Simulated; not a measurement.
# C2H8N4O2, a composed functional: a self-consistent calculation at fixed positions

Program: an electronic-structure code (development build), plane waves with its own PAW datasets. The cell is strained, with displaced atoms. It was generated, and needn't be a real material.

## Input

Lengths are in Å, energies in eV and positions fractional. Keys for the starting density, mixing and convergence are left out.

```yaml
crystal:
  lattice:
    - [5.477185, 0.076168, 0.021266]
    - [0.076168, 5.761678, 0.082871]
    - [0.017899, 0.069751, 4.779112]
  atoms:
    - { symbol: C, position: [0.000889, 0.501347, 0.318735] }
    - { symbol: C, position: [0.492404, 0.003729, 0.682825] }
    - { symbol: H, position: [0.267169, 0.759221, 0.2851] }
    - { symbol: H, position: [0.754934, 0.750454, 0.706144] }
    - { symbol: H, position: [0.737967, 0.241434, 0.279446] }
    - { symbol: H, position: [0.238431, 0.258998, 0.711668] }
    - { symbol: H, position: [0.154375, 0.638546, 0.964685] }
    - { symbol: H, position: [0.642378, 0.860205, 0.040952] }
    - { symbol: H, position: [0.861481, 0.351365, 0.967081] }
    - { symbol: H, position: [0.357716, 0.149875, 0.030731] }
    - { symbol: "N", position: [0.144833, 0.651684, 0.168749] }
    - { symbol: "N", position: [0.651283, 0.854301, 0.813024] }
    - { symbol: "N", position: [0.852333, 0.352435, 0.182652] }
    - { symbol: "N", position: [0.347632, 0.136374, 0.820138] }
    - { symbol: O, position: [0.995178, 0.499124, 0.593542] }
    - { symbol: O, position: [0.499186, 0.006825, 0.408735] }
kpoints:
  mp_grid: { grid: [4, 3, 4], shift: [0.0, 0.0, 0.5] }
magnetization:
  spin_polarized: false
scf:
  occupations: { method: fermi_dirac }
  lower_state_search: "off"
hamiltonian:
  pseudopotentials: { kind: paw }
  xc:
    exchange: { pbe: { weight: 1.0, kappa: 1.222, mu: 0.2517 } }
    correlation: pbe
basis:
  ecutwfc: 420
```

## Result

- Free energy: -3330.3497 eV per cell, -208.1469 eV per atom (its zero depends on the PAW datasets)
- Energy extrapolated to zero smearing: -3330.3497 eV per cell
- Valence electrons: 48
- k-points at the start of the run: 24
- Spin: not polarised

Electrons near each atom are the smooth valence density's integral over a sphere (radii in Å: C 1.06, H 0.66, N 1.02, O 0.95). The spheres may overlap, only waves up to 11 Å⁻¹ are summed, and the values aren't ionic charges.

| Atom | Electrons |
|---|---|
| C 1 | 5.24 |
| C 2 | 5.60 |
| H 3 | 0.81 |
| H 4 | 1.04 |
| H 5 | 0.96 |
| H 6 | 0.90 |
| H 7 | 1.02 |
| H 8 | 0.82 |
| H 9 | 0.93 |
| H 10 | 0.95 |
| N 11 | 5.56 |
| N 12 | 5.62 |
| N 13 | 5.58 |
| N 14 | 5.74 |
| O 15 | 5.90 |
| O 16 | 5.91 |

Long-wave Fourier components of the smooth valence density, as its integral over the cell times exp(-iG·r), in electrons:

| h k l | d, Å | Re | Im |
|---|---|---|---|
| 0 1 0 | 5.758 | 0.45 | -0.13 |
| 1 0 0 | 5.476 | 0.18 | 0.00 |
| 0 0 1 | 4.777 | -1.86 | 0.23 |
| 1 1 0 | 4.022 | -22.5 | -0.29 |
| 1 -1 0 | 3.916 | -22.3 | -0.60 |
| 0 1 1 | 3.730 | -0.39 | 7.75 |
| 0 1 -1 | 3.626 | 0.20 | -6.88 |
| 1 0 1 | 3.612 | 0.48 | -7.32 |
| 1 0 -1 | 3.587 | 0.17 | 6.40 |
| 1 1 1 | 3.116 | 7.11 | -10.1 |
| 1 -1 -1 | 3.050 | 6.23 | -9.59 |
| 1 1 -1 | 3.039 | 6.42 | 10.2 |
| 1 -1 1 | 3.007 | 5.96 | 9.81 |
| 0 2 0 | 2.879 | 6.76 | -0.43 |

This state isn't known to be the ground state.
